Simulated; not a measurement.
# O, PBE: a self-consistent calculation at fixed positions

Program: an electronic-structure code (development build), plane waves with its own PAW datasets. The system is an isolated atom, molecule or cluster in a periodic box.

## Input

Lengths are in Å, energies in eV and positions fractional. Keys for the starting density, mixing and convergence are left out.

```yaml
crystal:
  lattice:
    - [8.678252, 0.0, 0.0]
    - [0.0, 9.475282, 0.0]
    - [0.0, 0.0, 6.600102]
  atoms:
    - { symbol: O, position: [0.401777, 0.63736, 0.101542] }
kpoints:
  mp_grid: { grid: [1, 1, 1], shift: [0.0, 0.0, 0.0] }
magnetization:
  spin_polarized: false
scf:
  occupations: { method: fermi_dirac }
  lower_state_search: "off"
hamiltonian:
  pseudopotentials: { kind: paw }
  xc: pbe
basis:
  ecutwfc: 420
```

## Result

- Free energy: -560.3376 eV per cell, -560.3376 eV per atom (its zero depends on the PAW datasets)
- Energy extrapolated to zero smearing: -560.1467 eV per cell
- Valence electrons: 6
- k-points at the start of the run: 1
- Spin: not polarised

Electrons near each atom are the smooth valence density's integral over a sphere (radii in Å: O 0.95). The spheres may overlap, only waves up to 11 Å⁻¹ are summed, and the values aren't ionic charges.

| Atom | Electrons |
|---|---|
| O 1 | 5.00 |

Long-wave Fourier components of the smooth valence density, as its integral over the cell times exp(-iG·r), in electrons:

| h k l | d, Å | Re | Im |
|---|---|---|---|
| 0 1 0 | 9.475 | -3.75 | 4.38 |
| 1 0 0 | 8.678 | -4.67 | -3.31 |
| 0 0 1 | 6.600 | 4.45 | -3.30 |
| 1 1 0 | 6.400 | 5.34 | -1.34 |
| 1 -1 0 | 6.400 | 0.50 | 5.49 |
| 0 1 1 | 5.416 | -0.37 | 5.32 |
| 0 1 -1 | 5.416 | -5.19 | 1.19 |
| 1 0 1 | 5.253 | -5.29 | 0.11 |
| 1 0 -1 | 5.253 | -1.64 | -5.03 |
| 0 2 0 | 4.738 | -0.80 | -5.08 |
| 1 1 1 | 4.595 | 3.23 | -3.94 |
| 1 1 -1 | 4.595 | 4.71 | 1.95 |
| 1 -1 1 | 4.595 | 3.39 | 3.80 |
| 1 -1 -1 | 4.595 | -2.65 | 4.35 |

This state isn't known to be the ground state.
